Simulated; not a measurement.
# Tl3, a composed functional: a self-consistent calculation at fixed positions

Program: an electronic-structure code (development build), plane waves with its own PAW datasets. The cell is a crystal's, with a point defect. It was generated, and needn't be a real material.

## Input

Lengths are in Å, energies in eV and positions fractional. Keys for the starting density, mixing and convergence are left out.

```yaml
crystal:
  lattice:
    - [4.369832, 0.069034, 0.031842]
    - [0.069034, 4.724447, 0.107067]
    - [0.031842, 0.107067, 4.463777]
  atoms:
    - { symbol: Tl, position: [0.974339, 0.500641, 0.486438] }
    - { symbol: Tl, position: [0.525546, 0.002234, 0.500987] }
    - { symbol: Tl, position: [0.461802, 0.5195, 0.00877] }
kpoints:
  mp_grid: { grid: [4, 4, 4], shift: [0.0, 0.5, 0.0] }
magnetization:
  spin_polarized: false
scf:
  occupations: { method: fermi_dirac }
  lower_state_search: "off"
hamiltonian:
  pseudopotentials: { kind: paw }
  xc: { exchange: r2scan, correlation: pbe }
basis:
  ecutwfc: 500
```

## Result

- Free energy: -34369.5645 eV per cell, -11456.5215 eV per atom (its zero depends on the PAW datasets)
- Energy extrapolated to zero smearing: -34369.5295 eV per cell
- Valence electrons: 39
- k-points at the start of the run: 32
- Spin: not polarised

Electrons near each atom are the smooth valence density's integral over a sphere (radii in Å: Tl 1.40). The spheres may overlap, only waves up to 11 Å⁻¹ are summed, and the values aren't ionic charges.

| Atom | Electrons |
|---|---|
| Tl 1 | 11.32 |
| Tl 2 | 11.28 |
| Tl 3 | 11.30 |

Long-wave Fourier components of the smooth valence density, as its integral over the cell times exp(-iG·r), in electrons:

| h k l | d, Å | Re | Im |
|---|---|---|---|
| 0 1 0 | 4.719 | -9.73 | 1.10 |
| 0 0 1 | 4.460 | -9.45 | -1.27 |
| 1 0 0 | 4.368 | -9.09 | 0.78 |
| 0 1 1 | 3.319 | -7.54 | 2.12 |
| 1 1 0 | 3.254 | -7.34 | 1.01 |
| 0 1 -1 | 3.169 | -7.29 | -0.10 |
| 1 -1 0 | 3.159 | -7.56 | 2.45 |
| 1 0 1 | 3.142 | -6.97 | -4.31 |
| 1 0 -1 | 3.100 | -6.86 | -3.73 |
| 1 1 1 | 2.683 | 17.9 | 0.73 |
| 1 -1 -1 | 2.604 | 16.9 | 2.01 |
| 1 1 -1 | 2.578 | 17.1 | 0.43 |
| 1 -1 1 | 2.552 | 16.5 | 2.26 |
| 0 2 0 | 2.359 | 15.1 | -1.42 |

This state isn't known to be the ground state.
